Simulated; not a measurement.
# Sn3Rh3Ho3, a composed functional: a self-consistent calculation at fixed positions

Program: an electronic-structure code (development build), plane waves with its own PAW datasets. The cell is a known structure type with other elements put in, at an estimated volume. It was generated, and needn't be a real material.

## Input

Lengths are in Å, energies in eV and positions fractional. Keys for the starting density, mixing and convergence are left out.

```yaml
crystal:
  lattice:
    - [3.772698, 6.534501, 0.0]
    - [-3.772698, 6.534501, 0.0]
    - [0.0, 0.0, 3.69411]
  atoms:
    - { symbol: Sn, position: [0.7349, 0.2651, 0.5] }
    - { symbol: Sn, position: [0.2651, 0.0, 0.5] }
    - { symbol: Sn, position: [0.0, 0.7349, 0.5] }
    - { symbol: Rh, position: [0.3333, 0.3334, 0.5] }
    - { symbol: Rh, position: [0.6667, 0.6666, 0.5] }
    - { symbol: Ho, position: [0.40225, 0.59775, 0.0] }
    - { symbol: Ho, position: [0.59775, 0.0, 0.0] }
    - { symbol: Ho, position: [0.0, 0.40225, 0.0] }
    - { symbol: Rh, position: [0.0, 0.0, 0.0] }
kpoints:
  mp_grid: { grid: [3, 3, 5], shift: [0.0, 0.0, 0.5] }
magnetization:
  spin_polarized: false
scf:
  occupations: { method: fermi_dirac }
  lower_state_search: "off"
hamiltonian:
  pseudopotentials: { kind: paw }
  xc: { exchange: { slater: 0.18, b88: 0.82 }, correlation: lyp }
basis:
  ecutwfc: 420
```

## Result

- Free energy: -70996.9661 eV per cell, -7888.5518 eV per atom (its zero depends on the PAW datasets)
- Energy extrapolated to zero smearing: -70995.9598 eV per cell
- Valence electrons: 156
- k-points at the start of the run: 12
- Spin: not polarised

Electrons near each atom are the smooth valence density's integral over a sphere (radii in Å: Sn 1.40, Rh 1.40, Ho 1.40). The spheres may overlap, only waves up to 11 Å⁻¹ are summed, and the values aren't ionic charges.

| Atom | Electrons |
|---|---|
| Sn 1 | 12.48 |
| Sn 2 | 12.48 |
| Sn 3 | 12.48 |
| Rh 4 | 16.35 |
| Rh 5 | 16.35 |
| Ho 6 | 19.08 |
| Ho 7 | 19.08 |
| Ho 8 | 19.08 |
| Rh 9 | 16.46 |

Long-wave Fourier components of the smooth valence density, as its integral over the cell times exp(-iG·r), in electrons:

| h k l | d, Å | Re | Im |
|---|---|---|---|
| 0 1 0 | 6.535 | -2.03 | 0.00 |
| 1 0 0 | 6.535 | -2.01 | 0.00 |
| 1 1 0 | 6.535 | -2.01 | 0.00 |
| 1 2 0 | 3.773 | 6.36 | 11.5 |
| 1 -1 0 | 3.773 | 6.36 | 11.5 |
| 2 1 0 | 3.773 | 6.36 | -11.5 |
| 0 0 1 | 3.694 | 4.93 | 0.00 |
| 0 2 0 | 3.267 | 15.6 | 0.00 |
| 2 0 0 | 3.267 | 15.5 | 0.00 |
| 2 2 0 | 3.267 | 15.5 | 0.00 |
| 0 1 1 | 3.216 | 6.80 | 0.00 |
| 0 1 -1 | 3.216 | 6.80 | 0.00 |
| 1 0 1 | 3.216 | 6.78 | 0.00 |
| 1 0 -1 | 3.216 | 6.78 | 0.00 |

This state isn't known to be the ground state.
